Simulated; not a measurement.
# K4Hf2, revPBE: a self-consistent calculation at fixed positions

Program: an electronic-structure code (development build), plane waves with its own PAW datasets. The cell is a known structure type with other elements put in, at an estimated volume. It was generated, and needn't be a real material.

## Input

Lengths are in Å, energies in eV and positions fractional. Keys for the starting density, mixing and convergence are left out.

```yaml
crystal:
  lattice:
    - [3.367514, 5.826819, 0.0]
    - [3.367514, -5.826819, 0.0]
    - [0.0, 0.0, -7.102392]
  atoms:
    - { symbol: K, position: [0.6667, 0.3333, 0.75] }
    - { symbol: K, position: [0.3333, 0.6667, 0.25] }
    - { symbol: Hf, position: [0.3333, 0.6667, 0.75] }
    - { symbol: Hf, position: [0.6667, 0.3333, 0.25] }
    - { symbol: K, position: [0.0, 0.0, 0.0] }
    - { symbol: K, position: [0.0, 0.0, 0.5] }
kpoints:
  mp_grid: { grid: [3, 3, 3], shift: [0.0, 0.0, 0.0] }
magnetization:
  spin_polarized: false
scf:
  occupations: { method: fermi_dirac, width: 0.0182 }
  lower_state_search: "off"
hamiltonian:
  pseudopotentials: { kind: paw }
  xc: revpbe
basis:
  ecutwfc: 420
```

## Result

- Free energy: -37614.6140 eV per cell, -6269.1023 eV per atom (its zero depends on the PAW datasets)
- Energy extrapolated to zero smearing: -37614.6090 eV per cell
- Valence electrons: 88
- k-points at the start of the run: 8
- Spin: not polarised

Electrons near each atom are the smooth valence density's integral over a sphere (radii in Å: K 1.40, Hf 1.40). The spheres may overlap, only waves up to 11 Å⁻¹ are summed, and the values aren't ionic charges.

| Atom | Electrons |
|---|---|
| K 1 | 7.86 |
| K 2 | 7.86 |
| Hf 3 | 23.60 |
| Hf 4 | 23.60 |
| K 5 | 7.83 |
| K 6 | 7.83 |

Long-wave Fourier components of the smooth valence density, as its integral over the cell times exp(-iG·r), in electrons:

| h k l | d, Å | Re | Im |
|---|---|---|---|
| 0 1 0 | 5.831 | -15.6 | 0.00 |
| 1 0 0 | 5.831 | -15.6 | 0.00 |
| 1 -1 0 | 5.827 | -15.6 | 0.00 |
| 0 1 1 | 4.507 | -25.1 | 0.00 |
| 0 1 -1 | 4.507 | 25.1 | 0.00 |
| 1 0 1 | 4.507 | 25.1 | 0.00 |
| 1 0 -1 | 4.507 | -25.1 | 0.00 |
| 1 -1 1 | 4.505 | -25.0 | 0.00 |
| 1 -1 -1 | 4.505 | 25.0 | 0.00 |
| 0 0 2 | 3.551 | -37.5 | 0.00 |
| 1 1 0 | 3.368 | 58.9 | 0.00 |
| 1 -2 0 | 3.365 | 58.9 | 0.00 |
| 2 -1 0 | 3.365 | 58.9 | 0.00 |
| 0 1 2 | 3.033 | 32.6 | 0.00 |

This state isn't known to be the ground state.
